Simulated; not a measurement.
# TbNi2Si2B, PBE: a self-consistent calculation at fixed positions

Program: an electronic-structure code (development build), plane waves with its own PAW datasets. The cell is a crystal's, with a point defect. It was generated, and needn't be a real material.

## Input

Lengths are in Å, energies in eV and positions fractional. Keys for the starting density, mixing and convergence are left out.

```yaml
crystal:
  lattice:
    - [-0.035461, 4.10034, -0.052708]
    - [3.956136, -0.035461, -0.149073]
    - [2.140304, 2.096071, -5.089273]
  atoms:
    - { symbol: Tb, position: [0.000848, 0.004476, 0.993178] }
    - { symbol: Ni, position: [0.750168, 0.237342, 0.4958] }
    - { symbol: Ni, position: [0.23857, 0.740613, 0.48939] }
    - { symbol: Si, position: [0.376644, 0.372967, 0.25133] }
    - { symbol: Si, position: [0.633232, 0.630859, 0.751019] }
    - { symbol: B, position: [0.669959, 0.792131, 0.456793] }
kpoints:
  mp_grid: { grid: [5, 5, 4], shift: [0.5, 0.5, 0.5] }
magnetization:
  spin_polarized: false
scf:
  occupations: { method: fermi_dirac }
  lower_state_search: "off"
hamiltonian:
  pseudopotentials: { kind: paw }
  xc: pbe
basis:
  ecutwfc: 420
```

## Result

- Free energy: -23044.9461 eV per cell, -3840.8244 eV per atom (its zero depends on the PAW datasets)
- Energy extrapolated to zero smearing: -23044.5480 eV per cell
- Valence electrons: 66
- k-points at the start of the run: 50
- Spin: not polarised

Electrons near each atom are the smooth valence density's integral over a sphere (radii in Å: Tb 1.40, Ni 1.38, Si 1.40, B 1.15). The spheres may overlap, only waves up to 11 Å⁻¹ are summed, and the values aren't ionic charges.

| Atom | Electrons |
|---|---|
| Tb 1 | 17.02 |
| Ni 2 | 18.28 |
| Ni 3 | 18.40 |
| Si 4 | 3.58 |
| Si 5 | 4.46 |
| B 6 | 4.00 |

Long-wave Fourier components of the smooth valence density, as its integral over the cell times exp(-iG·r), in electrons:

| h k l | d, Å | Re | Im |
|---|---|---|---|
| 0 0 1 | 4.977 | -19.0 | -1.48 |
| 1 0 1 | 3.826 | 10.7 | -0.94 |
| 0 1 1 | 3.766 | 11.3 | -1.68 |
| 1 0 0 | 3.755 | 11.2 | 1.79 |
| 0 1 0 | 3.580 | 11.7 | 1.50 |
| 1 -1 0 | 2.871 | -12.5 | 2.19 |
| 1 1 1 | 2.817 | -12.1 | -3.28 |
| 0 1 2 | 2.638 | 10.4 | 1.58 |
| 1 0 2 | 2.613 | 12.2 | 1.62 |
| 1 0 -1 | 2.546 | 10.9 | -1.52 |
| 1 1 2 | 2.530 | 33.5 | 4.64 |
| 1 -1 -1 | 2.526 | 33.7 | -2.85 |
| 0 0 2 | 2.488 | 34.1 | 3.57 |
| 0 1 -1 | 2.452 | 9.14 | -1.62 |

This state isn't known to be the ground state.
